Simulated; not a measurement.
# F8Sn4, r2SCAN: a self-consistent calculation at fixed positions

Program: an electronic-structure code (development build), plane waves with its own PAW datasets. The cell is a crystal's, with a point defect. It was generated, and needn't be a real material.

## Input

Lengths are in Å, energies in eV and positions fractional. Keys for the starting density, mixing and convergence are left out.

```yaml
crystal:
  lattice:
    - [5.125108, -0.022036, 0.031989]
    - [-0.0227, 5.311327, 0.050536]
    - [0.054359, 0.083365, 8.722838]
  atoms:
    - { symbol: F, position: [0.546961, 0.174907, 0.982318] }
    - { symbol: F, position: [0.964087, 0.831721, 0.490729] }
    - { symbol: F, position: [0.047216, 0.310209, 0.996989] }
    - { symbol: F, position: [0.473465, 0.690305, 0.503556] }
    - { symbol: Sn, position: [0.275671, 0.04255, 0.124342] }
    - { symbol: F, position: [0.201984, 0.974789, 0.634403] }
    - { symbol: Sn, position: [0.784787, 0.497367, 0.854953] }
    - { symbol: Sn, position: [0.728179, 0.518559, 0.362666] }
    - { symbol: F, position: [0.380951, 0.233267, 0.376778] }
    - { symbol: Sn, position: [0.122326, 0.784649, 0.883107] }
    - { symbol: F, position: [0.879599, 0.279835, 0.605293] }
    - { symbol: F, position: [0.683661, 0.684452, 0.107117] }
kpoints:
  mp_grid: { grid: [4, 4, 2], shift: [0.0, 0.5, 0.0] }
magnetization:
  spin_polarized: false
scf:
  occupations: { method: fermi_dirac }
  lower_state_search: "off"
hamiltonian:
  pseudopotentials: { kind: paw }
  xc: r2scan
basis:
  ecutwfc: 500
```

## Result

- Free energy: -30624.7125 eV per cell, -2552.0594 eV per atom (its zero depends on the PAW datasets)
- Energy extrapolated to zero smearing: -30624.6116 eV per cell
- Valence electrons: 112
- k-points at the start of the run: 16
- Spin: not polarised

Electrons near each atom are the smooth valence density's integral over a sphere (radii in Å: F 0.96, Sn 1.40). The spheres may overlap, only waves up to 11 Å⁻¹ are summed, and the values aren't ionic charges.

| Atom | Electrons |
|---|---|
| F 1 | 6.76 |
| F 2 | 6.55 |
| F 3 | 6.77 |
| F 4 | 6.68 |
| Sn 5 | 12.20 |
| F 6 | 6.51 |
| Sn 7 | 12.22 |
| Sn 8 | 11.95 |
| F 9 | 6.60 |
| Sn 10 | 12.33 |
| F 11 | 6.58 |
| F 12 | 6.67 |

Long-wave Fourier components of the smooth valence density, as its integral over the cell times exp(-iG·r), in electrons:

| h k l | d, Å | Re | Im |
|---|---|---|---|
| 0 0 1 | 8.721 | 8.11 | 0.96 |
| 0 1 0 | 5.310 | -4.36 | 3.30 |
| 1 0 0 | 5.125 | 6.22 | 3.17 |
| 0 1 1 | 4.575 | -1.33 | -5.52 |
| 0 1 -1 | 4.498 | 7.68 | -3.72 |
| 1 0 1 | 4.443 | 3.08 | 11.6 |
| 1 0 -1 | 4.394 | 3.41 | -22.0 |
| 0 0 2 | 4.361 | 24.5 | 9.86 |
| 1 -1 0 | 3.704 | 2.38 | -39.6 |
| 1 1 0 | 3.672 | -0.53 | -30.8 |
| 1 -1 -1 | 3.414 | -7.77 | 8.81 |
| 1 1 1 | 3.411 | -13.8 | 15.0 |
| 1 -1 1 | 3.404 | -11.8 | -23.3 |
| 0 1 2 | 3.402 | -0.99 | -24.2 |

This state isn't known to be the ground state.
